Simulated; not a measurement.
# Ag2Cu2F8, r2SCAN: a self-consistent calculation at fixed positions

Program: an electronic-structure code (development build), plane waves with its own PAW datasets. The cell is a known structure type with other elements put in, then strained and with its atoms displaced. It was generated, and needn't be a real material.

## Input

Lengths are in Å, energies in eV and positions fractional. Keys for the starting density, mixing and convergence are left out.

```yaml
crystal:
  lattice:
    - [0.096293, 4.954478, 0.082561]
    - [5.077166, 0.096293, 0.032625]
    - [2.555134, 2.445427, -4.90225]
  atoms:
    - { symbol: Ag, position: [0.252524, 0.262107, 0.475684] }
    - { symbol: Ag, position: [0.738481, 0.744787, 0.511292] }
    - { symbol: Cu, position: [0.512327, 0.023184, 0.015804] }
    - { symbol: Cu, position: [0.023757, 0.476862, 0.993354] }
    - { symbol: F, position: [0.793473, 0.298327, 0.78427] }
    - { symbol: F, position: [0.297751, 0.461313, 0.778103] }
    - { symbol: F, position: [0.408051, 0.916204, 0.758603] }
    - { symbol: F, position: [0.96607, 0.807205, 0.765865] }
    - { symbol: F, position: [0.655551, 0.529586, 0.288074] }
    - { symbol: F, position: [0.200931, 0.679588, 0.27817] }
    - { symbol: F, position: [0.067844, 0.232006, 0.238588] }
    - { symbol: F, position: [0.564899, 0.093204, 0.216558] }
kpoints:
  mp_grid: { grid: [4, 4, 4], shift: [0.0, 0.0, 0.0] }
magnetization:
  spin_polarized: false
scf:
  occupations: { method: fermi_dirac }
  lower_state_search: "off"
hamiltonian:
  pseudopotentials: { kind: paw }
  xc: r2scan
basis:
  ecutwfc: 500
```

## Result

- Free energy: -34936.8089 eV per cell, -2911.4007 eV per atom (its zero depends on the PAW datasets)
- Energy extrapolated to zero smearing: -34936.7518 eV per cell
- Valence electrons: 132
- k-points at the start of the run: 36
- Spin: not polarised

Electrons near each atom are the smooth valence density's integral over a sphere (radii in Å: Ag 1.40, Cu 1.40, F 0.96). The spheres may overlap, only waves up to 11 Å⁻¹ are summed, and the values aren't ionic charges.

| Atom | Electrons |
|---|---|
| Ag 1 | 18.31 |
| Ag 2 | 18.02 |
| Cu 3 | 20.96 |
| Cu 4 | 22.11 |
| F 5 | 6.85 |
| F 6 | 7.08 |
| F 7 | 6.74 |
| F 8 | 6.79 |
| F 9 | 6.76 |
| F 10 | 6.77 |
| F 11 | 6.98 |
| F 12 | 7.04 |

Long-wave Fourier components of the smooth valence density, as its integral over the cell times exp(-iG·r), in electrons:

| h k l | d, Å | Re | Im |
|---|---|---|---|
| 0 0 1 | 4.958 | 4.20 | -2.06 |
| 0 1 0 | 4.539 | -4.93 | -5.94 |
| 0 1 1 | 4.495 | -4.39 | -7.62 |
| 1 0 0 | 4.487 | -2.47 | -4.10 |
| 1 0 1 | 4.372 | -0.74 | 3.41 |
| 1 1 1 | 3.613 | -8.10 | 9.27 |
| 1 -1 0 | 3.478 | -12.0 | 4.93 |
| 1 1 0 | 2.965 | -48.5 | 4.15 |
| 1 1 2 | 2.876 | -54.1 | 7.29 |
| 1 -1 -1 | 2.867 | -54.0 | 4.30 |
| 1 -1 1 | 2.828 | -51.9 | 1.99 |
| 1 0 -1 | 2.791 | 2.57 | -4.58 |
| 0 1 -1 | 2.784 | 9.58 | -7.26 |
| 0 1 2 | 2.755 | 2.78 | -13.3 |

This state isn't known to be the ground state.
